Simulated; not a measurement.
# InTl6Zn, a composed functional: a self-consistent calculation at fixed positions

Program: an electronic-structure code (development build), plane waves with its own PAW datasets. The cell is a known structure type with other elements put in, at an estimated volume, with no exact symmetry. It was generated, and needn't be a real material.

## Input

Lengths are in Å, energies in eV and positions fractional. Keys for the starting density, mixing and convergence are left out.

```yaml
crystal:
  lattice:
    - [3.32474853, 5.71145375, 0.02144353]
    - [-3.36728087, 5.7360096, 0.00981392]
    - [0.02470515, -3.79947927, 5.98557824]
  atoms:
    - { symbol: In, position: [0.500959, 0.504816, 0.499177] }
    - { symbol: Tl, position: [0.229214, 0.633709, 0.766363] }
    - { symbol: Tl, position: [0.909615, 0.223551, 0.75236] }
    - { symbol: Tl, position: [0.606496, 0.906499, 0.752601] }
    - { symbol: Tl, position: [0.760279, 0.375292, 0.235505] }
    - { symbol: Tl, position: [0.094578, 0.774105, 0.234627] }
    - { symbol: Tl, position: [0.373738, 0.106214, 0.236498] }
    - { symbol: Zn, position: [0.001889, 0.019781, 0.010255] }
kpoints:
  mp_grid: { grid: [4, 3, 3], shift: [0.5, 0.0, 0.5] }
magnetization:
  spin_polarized: false
scf:
  occupations: { method: fermi_dirac }
  lower_state_search: "off"
hamiltonian:
  pseudopotentials: { kind: paw }
  xc: { exchange: { slater: 0.13, rpbe: 0.87 }, correlation: pbesol }
basis:
  ecutwfc: 420
```

## Result

- Free energy: -77433.4023 eV per cell, -9679.1753 eV per atom (its zero depends on the PAW datasets)
- Energy extrapolated to zero smearing: -77433.3371 eV per cell
- Valence electrons: 103
- k-points at the start of the run: 18
- Spin: not polarised

Electrons near each atom are the smooth valence density's integral over a sphere (radii in Å: In 1.40, Tl 1.40, Zn 1.40). The spheres may overlap, only waves up to 11 Å⁻¹ are summed, and the values aren't ionic charges.

| Atom | Electrons |
|---|---|
| In 1 | 11.80 |
| Tl 2 | 11.36 |
| Tl 3 | 11.36 |
| Tl 4 | 11.34 |
| Tl 5 | 11.39 |
| Tl 6 | 11.36 |
| Tl 7 | 11.38 |
| Zn 8 | 11.99 |

Long-wave Fourier components of the smooth valence density, as its integral over the cell times exp(-iG·r), in electrons:

| h k l | d, Å | Re | Im |
|---|---|---|---|
| 0 0 1 | 5.996 | 4.09 | -0.68 |
| 0 1 0 | 5.516 | 5.60 | -1.24 |
| 1 0 0 | 5.494 | 3.83 | -1.20 |
| 1 1 -1 | 5.446 | 3.37 | 0.54 |
| 0 1 -1 | 4.872 | 26.6 | -1.54 |
| 1 1 0 | 4.841 | 27.1 | -2.21 |
| 1 0 -1 | 4.837 | 25.3 | -0.62 |
| 1 0 1 | 3.554 | 14.6 | -1.60 |
| 0 1 1 | 3.552 | 12.2 | -0.69 |
| 1 1 -2 | 3.527 | 13.8 | -0.30 |
| 1 -1 0 | 3.346 | -4.49 | 0.26 |
| 1 2 -1 | 3.325 | -5.97 | -1.37 |
| 2 1 -1 | 3.304 | -4.17 | -1.83 |
| 0 1 -2 | 3.057 | -1.85 | 1.57 |

This state isn't known to be the ground state.
